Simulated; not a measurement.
# GaPCs2S4, PBE: a self-consistent calculation at fixed positions

Program: an electronic-structure code (development build), plane waves with its own PAW datasets. The cell is a crystal's, with a point defect. It was generated, and needn't be a real material.

## Input

Lengths are in Å, energies in eV and positions fractional. Keys for the starting density, mixing and convergence are left out.

```yaml
crystal:
  lattice:
    - [3.896366, 6.174824, 0.069051]
    - [3.740273, -6.079918, -0.081794]
    - [2.381402, -0.037634, -5.507678]
  atoms:
    - { symbol: Ga, position: [0.956159, 0.014426, 0.786082] }
    - { symbol: P, position: [0.024573, 0.030487, 0.205164] }
    - { symbol: Cs, position: [0.350567, 0.623008, 0.707754] }
    - { symbol: Cs, position: [0.636396, 0.330084, 0.283125] }
    - { symbol: S, position: [0.316039, 0.096289, 0.842593] }
    - { symbol: S, position: [0.905419, 0.724044, 0.604272] }
    - { symbol: S, position: [0.683008, 0.907446, 0.0925] }
    - { symbol: S, position: [0.057612, 0.310775, 0.363513] }
kpoints:
  mp_grid: { grid: [3, 3, 3], shift: [0.0, 0.5, 0.0] }
magnetization:
  spin_polarized: false
scf:
  occupations: { method: fermi_dirac }
  lower_state_search: "off"
hamiltonian:
  pseudopotentials: { kind: paw }
  xc: pbe
basis:
  ecutwfc: 420
```

## Result

- Free energy: -19492.9646 eV per cell, -2436.6206 eV per atom (its zero depends on the PAW datasets)
- Energy extrapolated to zero smearing: -19492.9627 eV per cell
- Valence electrons: 60
- k-points at the start of the run: 14
- Spin: not polarised

Electrons near each atom are the smooth valence density's integral over a sphere (radii in Å: Ga 1.40, P 1.39, Cs 1.40, S 1.32). The spheres may overlap, only waves up to 11 Å⁻¹ are summed, and the values aren't ionic charges.

| Atom | Electrons |
|---|---|
| Ga 1 | 12.12 |
| P 2 | 4.16 |
| Cs 3 | 6.69 |
| Cs 4 | 6.70 |
| S 5 | 5.19 |
| S 6 | 5.18 |
| S 7 | 5.34 |
| S 8 | 5.23 |

Long-wave Fourier components of the smooth valence density, as its integral over the cell times exp(-iG·r), in electrons:

| h k l | d, Å | Re | Im |
|---|---|---|---|
| 1 0 0 | 6.167 | 11.4 | 3.23 |
| 1 -1 0 | 6.125 | 15.1 | 5.00 |
| 0 1 0 | 5.994 | 12.9 | -2.70 |
| 0 0 1 | 5.502 | 0.29 | 8.25 |
| 1 0 1 | 5.041 | 4.99 | 7.21 |
| 0 1 1 | 5.036 | 1.09 | 7.67 |
| 1 -1 -1 | 4.144 | 5.06 | -7.24 |
| 1 -1 1 | 4.044 | 1.18 | 11.1 |
| 1 1 1 | 3.696 | -3.03 | 6.84 |
| 2 -1 0 | 3.579 | 14.7 | 6.46 |
| 1 0 -1 | 3.551 | -7.79 | -5.32 |
| 1 1 0 | 3.501 | 9.29 | 2.62 |
| 0 1 -1 | 3.486 | 16.3 | -8.29 |
| 1 -2 0 | 3.478 | 16.0 | 0.90 |

This state isn't known to be the ground state.
